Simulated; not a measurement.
# Ru5Ho, r2SCAN: a self-consistent calculation at fixed positions

Program: an electronic-structure code (development build), plane waves with its own PAW datasets. The cell is a known structure type with other elements put in, then strained and with its atoms displaced. It was generated, and needn't be a real material.

## Input

Lengths are in Å, energies in eV and positions fractional. Keys for the starting density, mixing and convergence are left out.

```yaml
crystal:
  lattice:
    - [2.57559, 4.294576, 0.23959]
    - [-2.595636, 4.30615, 0.07969]
    - [0.127757, 0.147282, 4.037994]
  atoms:
    - { symbol: Ru, position: [0.346742, 0.33491, 0.998386] }
    - { symbol: Ru, position: [0.675815, 0.668083, 0.015274] }
    - { symbol: Ho, position: [0.006534, 0.980086, 0.986383] }
    - { symbol: Ru, position: [0.495857, 0.503965, 0.490944] }
    - { symbol: Ru, position: [0.494492, 0.000808, 0.490944] }
    - { symbol: Ru, position: [0.011465, 0.488967, 0.493742] }
kpoints:
  mp_grid: { grid: [4, 4, 5], shift: [0.0, 0.5, 0.0] }
magnetization:
  spin_polarized: false
scf:
  occupations: { method: fermi_dirac }
  lower_state_search: standard
hamiltonian:
  pseudopotentials: { kind: paw }
  xc: r2scan
basis:
  ecutwfc: 500
```

## Result

- Free energy: -40779.2056 eV per cell, -6796.5343 eV per atom (its zero depends on the PAW datasets)
- Energy extrapolated to zero smearing: -40778.9625 eV per cell
- Valence electrons: 101
- k-points at the start of the run: 40
- Spin: not polarised

Electrons near each atom are the smooth valence density's integral over a sphere (radii in Å: Ru 1.40, Ho 1.40). The spheres may overlap, only waves up to 11 Å⁻¹ are summed, and the values aren't ionic charges.

| Atom | Electrons |
|---|---|
| Ru 1 | 15.77 |
| Ru 2 | 15.74 |
| Ho 3 | 19.08 |
| Ru 4 | 15.89 |
| Ru 5 | 15.75 |
| Ru 6 | 15.76 |

Long-wave Fourier components of the smooth valence density, as its integral over the cell times exp(-iG·r), in electrons:

| h k l | d, Å | Re | Im |
|---|---|---|---|
| 0 1 0 | 4.440 | -8.41 | 1.59 |
| 1 0 0 | 4.409 | -8.57 | -1.45 |
| 1 1 0 | 4.292 | -7.89 | 2.06 |
| 0 0 1 | 4.024 | 4.03 | -1.48 |
| 1 0 1 | 3.118 | 14.6 | 3.77 |
| 1 1 1 | 3.050 | 12.9 | 4.27 |
| 0 1 -1 | 3.006 | 12.6 | 0.28 |
| 0 1 1 | 2.958 | 13.9 | 4.13 |
| 1 0 -1 | 2.845 | 11.8 | -0.82 |
| 1 1 -1 | 2.833 | 14.0 | 0.16 |
| 1 -1 0 | 2.582 | 20.1 | -1.74 |
| 1 2 0 | 2.511 | 19.3 | 1.53 |
| 2 1 0 | 2.494 | 19.3 | -0.98 |
| 1 -1 1 | 2.238 | 31.0 | -3.08 |

This state isn't known to be the ground state.
